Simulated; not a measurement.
# N2Hg4Cd4F8, PBE: a self-consistent calculation at fixed positions

Program: an electronic-structure code (development build), plane waves with its own PAW datasets. The cell is a stack of two films. It was generated, and needn't be a real material.

## Input

Lengths are in Å, energies in eV and positions fractional. Keys for the starting density, mixing and convergence are left out.

```yaml
crystal:
  lattice:
    - [6.065669, 0.027511, -0.04597]
    - [3.05944, 5.876824, -0.00646]
    - [-0.081909, 0.030446, 10.678787]
  atoms:
    - { symbol: "N", position: [0.853342, 0.410438, 0.300593] }
    - { symbol: "N", position: [0.185485, 0.741402, 0.438641] }
    - { symbol: Hg, position: [0.99839, 0.572027, 0.385501] }
    - { symbol: Hg, position: [0.029698, 0.059886, 0.387061] }
    - { symbol: Hg, position: [0.502891, 0.575268, 0.360626] }
    - { symbol: Hg, position: [0.868108, 0.393163, 0.106882] }
    - { symbol: Cd, position: [0.417964, 0.523111, 0.55532] }
    - { symbol: Cd, position: [0.807466, 0.732521, 0.777413] }
    - { symbol: Cd, position: [0.092185, 0.123122, 0.652656] }
    - { symbol: Cd, position: [0.515209, 0.316617, 0.860065] }
    - { symbol: F, position: [0.335989, 0.010934, 0.794682] }
    - { symbol: F, position: [0.5902, 0.784196, 0.591105] }
    - { symbol: F, position: [0.044908, 0.87937, 0.649256] }
    - { symbol: F, position: [0.830748, 0.056801, 0.853764] }
    - { symbol: F, position: [0.616915, 0.457786, 0.736253] }
    - { symbol: F, position: [0.648418, 0.673104, 0.957981] }
    - { symbol: F, position: [0.162717, 0.628716, 0.895691] }
    - { symbol: F, position: [0.150904, 0.41177, 0.688589] }
kpoints:
  mp_grid: { grid: [4, 3, 2], shift: [0.0, 0.0, 0.5] }
magnetization:
  spin_polarized: false
scf:
  occupations: { method: fermi_dirac }
  lower_state_search: "off"
hamiltonian:
  pseudopotentials: { kind: paw }
  xc: pbe
basis:
  ecutwfc: 420
```

## Result

- Free energy: -95493.9905 eV per cell, -5305.2217 eV per atom (its zero depends on the PAW datasets)
- Energy extrapolated to zero smearing: -95493.9403 eV per cell
- Valence electrons: 226
- k-points at the start of the run: 12
- Spin: not polarised

Electrons near each atom are the smooth valence density's integral over a sphere (radii in Å: N 1.02, Hg 1.40, Cd 1.40, F 0.96). The spheres may overlap, only waves up to 11 Å⁻¹ are summed, and the values aren't ionic charges.

| Atom | Electrons |
|---|---|
| N 1 | 5.02 |
| N 2 | 5.24 |
| Hg 3 | 19.03 |
| Hg 4 | 18.78 |
| Hg 5 | 19.31 |
| Hg 6 | 18.56 |
| Cd 7 | 19.26 |
| Cd 8 | 18.44 |
| Cd 9 | 19.34 |
| Cd 10 | 19.12 |
| F 11 | 6.70 |
| F 12 | 6.65 |
| F 13 | 6.83 |
| F 14 | 6.73 |
| F 15 | 6.77 |
| F 16 | 6.61 |
| F 17 | 6.64 |
| F 18 | 6.67 |

Long-wave Fourier components of the smooth valence density, as its integral over the cell times exp(-iG·r), in electrons:

| h k l | d, Å | Re | Im |
|---|---|---|---|
| 0 0 1 | 10.678 | -40.3 | 38.8 |
| 0 1 0 | 5.863 | -47.0 | 6.07 |
| 1 1 0 | 5.407 | 29.1 | -23.5 |
| 1 0 0 | 5.367 | 20.0 | 9.52 |
| 0 0 2 | 5.339 | -16.8 | 36.5 |
| 0 1 1 | 5.152 | 1.35 | 2.61 |
| 0 1 -1 | 5.127 | 2.73 | -39.2 |
| 1 1 -1 | 4.845 | -0.20 | 17.7 |
| 1 0 -1 | 4.827 | -16.2 | 51.0 |
| 1 1 1 | 4.803 | -48.7 | -0.56 |
| 1 0 1 | 4.764 | -7.40 | 14.6 |
| 0 1 2 | 3.959 | -27.8 | -1.43 |
| 0 1 -2 | 3.936 | 4.49 | 15.4 |
| 1 1 -2 | 3.820 | 52.0 | -6.30 |

This state isn't known to be the ground state.
